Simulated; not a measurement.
# Ge10Pd6, r2SCAN: a self-consistent calculation at fixed positions

Program: an electronic-structure code (development build), plane waves with its own PAW datasets. The system is an isolated atom, molecule or cluster in a periodic box.

## Input

Lengths are in Å, energies in eV and positions fractional. Keys for the starting density, mixing and convergence are left out.

```yaml
crystal:
  lattice:
    - [13.260806, 0.0, 0.0]
    - [0.0, 13.100006, 0.0]
    - [0.0, 0.0, 12.108396]
  atoms:
    - { symbol: Ge, position: [0.457900916, 0.711392625, 0.465855759] }
    - { symbol: Ge, position: [0.513874138, 0.500710277, 0.494910074] }
    - { symbol: Ge, position: [0.373049539, 0.341618326, 0.445448628] }
    - { symbol: Ge, position: [0.346513145, 0.549183315, 0.320848976] }
    - { symbol: Ge, position: [0.285107729, 0.551935563, 0.516374256] }
    - { symbol: Pd, position: [0.49303812, 0.415930069, 0.312242714], spin: 1 }
    - { symbol: Pd, position: [0.5349323, 0.602038807, 0.323076029], spin: 1 }
    - { symbol: Pd, position: [0.437324686, 0.609811676, 0.636316477], spin: 1 }
    - { symbol: Pd, position: [0.395874096, 0.424097088, 0.625721151], spin: 1 }
    - { symbol: Ge, position: [0.714892271, 0.44985242, 0.569634844] }
    - { symbol: Ge, position: [0.687987581, 0.657898246, 0.443924425] }
    - { symbol: Ge, position: [0.626623552, 0.6642942, 0.641478126] }
    - { symbol: Pd, position: [0.663530477, 0.471917844, 0.374790209], spin: 1 }
    - { symbol: Pd, position: [0.565958967, 0.479496712, 0.687757286], spin: 1 }
    - { symbol: Ge, position: [0.603174367, 0.288607375, 0.423662198] }
    - { symbol: Ge, position: [0.543022006, 0.293719128, 0.619932892] }
kpoints:
  mp_grid: { grid: [1, 1, 1], shift: [0.0, 0.0, 0.0] }
magnetization:
  spin_polarized: true
scf:
  occupations: { method: fermi_dirac, width: 0.0293 }
hamiltonian:
  pseudopotentials: { kind: paw }
  xc: r2scan
basis:
  ecutwfc: 500
```

## Result

- Free energy: -84931.8520 eV per cell, -5308.2407 eV per atom (its zero depends on the PAW datasets)
- Energy extrapolated to zero smearing: -84931.8353 eV per cell
- Valence electrons: 248
- k-points at the start of the run: 1
- Spin: collinear

Electrons near each atom are the smooth valence density's integral over a sphere (radii in Å: Ge 1.40, Pd 1.40). The spheres may overlap, only waves up to 11 Å⁻¹ are summed, and the values aren't ionic charges. The spin moments are the program's own, from other spheres that don't overlap.

| Atom | Electrons | Spin moment, μB |
|---|---|---|
| Ge 1 | 12.75 | 0.06 |
| Ge 2 | 13.37 | 0.01 |
| Ge 3 | 12.77 | 0.07 |
| Ge 4 | 12.80 | 0.00 |
| Ge 5 | 12.80 | 0.00 |
| Pd 6 | 17.56 | 0.17 |
| Pd 7 | 17.57 | 0.16 |
| Pd 8 | 17.58 | 0.16 |
| Pd 9 | 17.59 | 0.16 |
| Ge 10 | 12.74 | 0.10 |
| Ge 11 | 12.78 | 0.02 |
| Ge 12 | 12.77 | 0.02 |
| Pd 13 | 17.56 | 0.21 |
| Pd 14 | 17.58 | 0.20 |
| Ge 15 | 12.79 | 0.02 |
| Ge 16 | 12.80 | 0.02 |

Long-wave Fourier components of the smooth valence density, as its integral over the cell times exp(-iG·r), in electrons:

| h k l | d, Å | Re | Im |
|---|---|---|---|
| 1 0 0 | 13.261 | -179 | 18.6 |
| 0 1 0 | 13.100 | -178 | 2.36 |
| 0 0 1 | 12.108 | -172 | -6.55 |
| 1 1 0 | 9.319 | 124 | -6.79 |
| 1 -1 0 | 9.319 | 124 | -10.2 |
| 1 0 1 | 8.942 | 118 | -9.64 |
| 1 0 -1 | 8.942 | 119 | -16.0 |
| 0 1 1 | 8.892 | 119 | 4.78 |
| 0 1 -1 | 8.892 | 118 | -7.13 |
| 1 1 1 | 7.385 | -77.5 | -1.28 |
| 1 1 -1 | 7.385 | -78.0 | 9.28 |
| 1 -1 1 | 7.385 | -77.6 | 5.51 |
| 1 -1 -1 | 7.385 | -77.9 | 8.90 |
| 2 0 0 | 6.630 | 51.0 | -16.3 |

This state isn't known to be the ground state.
